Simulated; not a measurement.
# Li8Ag4In4, PBE: a self-consistent calculation at fixed positions

Program: an electronic-structure code (development build), plane waves with its own PAW datasets. The cell is disordered. It was generated, and needn't be a real material.

## Input

Lengths are in Å, energies in eV and positions fractional. Keys for the starting density, mixing and convergence are left out.

```yaml
crystal:
  lattice:
    - [7.210841, 0.215211, 0.995887]
    - [0.478153, 5.939075, -1.109654]
    - [-0.272842, 0.175102, 6.575246]
  atoms:
    - { symbol: Li, position: [0.511074, 0.061059, 0.260729] }
    - { symbol: Li, position: [0.478956, 0.467672, 0.223713] }
    - { symbol: Li, position: [0.267141, 0.79726, 0.167358] }
    - { symbol: Li, position: [0.594116, 0.72111, 0.976899] }
    - { symbol: Ag, position: [0.953236, 0.736398, 0.997319] }
    - { symbol: Ag, position: [0.185688, 0.629085, 0.501449] }
    - { symbol: Ag, position: [0.210379, 0.376439, 0.966416] }
    - { symbol: Ag, position: [0.906853, 0.048979, 0.745476] }
    - { symbol: In, position: [0.018731, 0.14818, 0.229837] }
    - { symbol: In, position: [0.23254, 0.191475, 0.554836] }
    - { symbol: In, position: [0.840997, 0.763564, 0.404232] }
    - { symbol: In, position: [0.542236, 0.128287, 0.876334] }
    - { symbol: Li, position: [0.234948, 0.921705, 0.830915] }
    - { symbol: Li, position: [0.541928, 0.452668, 0.653738] }
    - { symbol: Li, position: [0.893892, 0.4198, 0.592185] }
    - { symbol: Li, position: [0.493388, 0.836011, 0.548245] }
kpoints:
  mp_grid: { grid: [3, 3, 3], shift: [0.5, 0.0, 0.0] }
magnetization:
  spin_polarized: false
scf:
  occupations: { method: fermi_dirac }
  lower_state_search: "off"
hamiltonian:
  pseudopotentials: { kind: paw }
  xc: pbe
basis:
  ecutwfc: 420
```

## Result

- Free energy: -54390.0425 eV per cell, -3399.3777 eV per atom (its zero depends on the PAW datasets)
- Energy extrapolated to zero smearing: -54389.9513 eV per cell
- Valence electrons: 152
- k-points at the start of the run: 14
- Spin: not polarised

Electrons near each atom are the smooth valence density's integral over a sphere (radii in Å: Li 1.40, Ag 1.40, In 1.40). The spheres may overlap, only waves up to 11 Å⁻¹ are summed, and the values aren't ionic charges.

| Atom | Electrons |
|---|---|
| Li 1 | 2.79 |
| Li 2 | 2.73 |
| Li 3 | 2.91 |
| Li 4 | 2.73 |
| Ag 5 | 18.13 |
| Ag 6 | 18.12 |
| Ag 7 | 18.14 |
| Ag 8 | 18.13 |
| In 9 | 11.52 |
| In 10 | 11.66 |
| In 11 | 11.54 |
| In 12 | 11.63 |
| Li 13 | 3.04 |
| Li 14 | 2.68 |
| Li 15 | 2.89 |
| Li 16 | 2.97 |

Long-wave Fourier components of the smooth valence density, as the integral over the cell of the density times exp(-iG·r), in electrons:

| h k l | d, Å | Re | Im |
|---|---|---|---|
| 1 0 0 | 7.213 | 39.9 | -20.3 |
| 0 0 1 | 6.458 | 5.13 | 15.0 |
| 0 1 0 | 5.953 | 9.25 | 0.86 |
| 1 0 1 | 5.102 | -1.01 | 3.56 |
| 1 1 0 | 4.833 | -12.0 | 36.6 |
| 0 1 -1 | 4.801 | -10.8 | -20.0 |
| 1 0 -1 | 4.566 | 2.87 | 7.48 |
| 1 -1 0 | 4.383 | 19.5 | 9.31 |
| 0 1 1 | 4.049 | 13.7 | 2.12 |
| 1 -1 1 | 4.002 | 1.58 | -6.25 |
| 1 1 -1 | 3.992 | -0.53 | 6.63 |
| 1 1 1 | 3.757 | -21.5 | 17.0 |
| 2 0 0 | 3.606 | 3.95 | 3.18 |
| 1 -1 -1 | 3.340 | 10.8 | -3.30 |

This state isn't known to be the ground state.
